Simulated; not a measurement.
# DyITl2O4Ge, PBE: a self-consistent calculation at fixed positions

Program: an electronic-structure code (development build), plane waves with its own PAW datasets. The cell is a crystal's, with a point defect. It was generated, and needn't be a real material.

## Input

Lengths are in Å, energies in eV and positions fractional. Keys for the starting density, mixing and convergence are left out.

```yaml
crystal:
  lattice:
    - [3.97421, -0.0085, 0.044592]
    - [-0.0085, 3.962727, -0.064719]
    - [0.105296, -0.152824, 9.448666]
  atoms:
    - { symbol: Dy, position: [0.99105, 0.98588, 0.990286] }
    - { symbol: I, position: [0.98609, 0.01571, 0.495341] }
    - { symbol: Tl, position: [0.484515, 0.508816, 0.727872] }
    - { symbol: Tl, position: [0.483231, 0.510607, 0.26941] }
    - { symbol: O, position: [0.496373, 0.011905, 0.855233] }
    - { symbol: O, position: [0.000451, 0.504354, 0.85245] }
    - { symbol: O, position: [0.490648, 0.988585, 0.156127] }
    - { symbol: O, position: [0.993931, 0.495586, 0.155935] }
    - { symbol: Ge, position: [0.546311, 0.501039, 0.024298] }
kpoints:
  mp_grid: { grid: [5, 5, 2], shift: [0.5, 0.0, 0.5] }
magnetization:
  spin_polarized: false
scf:
  occupations: { method: fermi_dirac }
  lower_state_search: "off"
hamiltonian:
  pseudopotentials: { kind: paw }
  xc: pbe
basis:
  ecutwfc: 420
```

## Result

- Free energy: -47564.1449 eV per cell, -5284.9050 eV per atom (its zero depends on the PAW datasets)
- Energy extrapolated to zero smearing: -47563.7829 eV per cell
- Valence electrons: 101
- k-points at the start of the run: 25
- Spin: not polarised

Electrons near each atom are the smooth valence density's integral over a sphere (radii in Å: Dy 1.40, I 1.40, Tl 1.40, O 0.95, Ge 1.40). The spheres may overlap, only waves up to 11 Å⁻¹ are summed, and the values aren't ionic charges.

| Atom | Electrons |
|---|---|
| Dy 1 | 18.09 |
| I 2 | 15.04 |
| Tl 3 | 11.27 |
| Tl 4 | 11.45 |
| O 5 | 5.61 |
| O 6 | 5.62 |
| O 7 | 5.62 |
| O 8 | 5.62 |
| Ge 9 | 13.15 |

Long-wave Fourier components of the smooth valence density, as its integral over the cell times exp(-iG·r), in electrons:

| h k l | d, Å | Re | Im |
|---|---|---|---|
| 0 0 1 | 9.443 | 26.4 | -1.77 |
| 0 0 2 | 4.722 | 14.8 | -0.63 |
| 1 0 0 | 3.973 | -0.66 | 3.08 |
| 0 1 0 | 3.961 | -1.24 | 1.22 |
| 0 1 -1 | 3.696 | -6.06 | 0.29 |
| 1 0 1 | 3.692 | -4.98 | 4.99 |
| 1 0 -1 | 3.634 | -5.71 | 0.77 |
| 0 1 1 | 3.611 | -5.29 | 4.38 |
| 0 0 3 | 3.148 | -0.76 | -1.09 |
| 0 1 -2 | 3.084 | 27.2 | -6.05 |
| 1 0 2 | 3.074 | 28.2 | 10.9 |
| 1 0 -2 | 3.007 | 26.3 | 0.52 |
| 0 1 2 | 2.987 | 27.0 | 4.65 |
| 1 -1 0 | 2.811 | 25.8 | 0.34 |

This state isn't known to be the ground state.
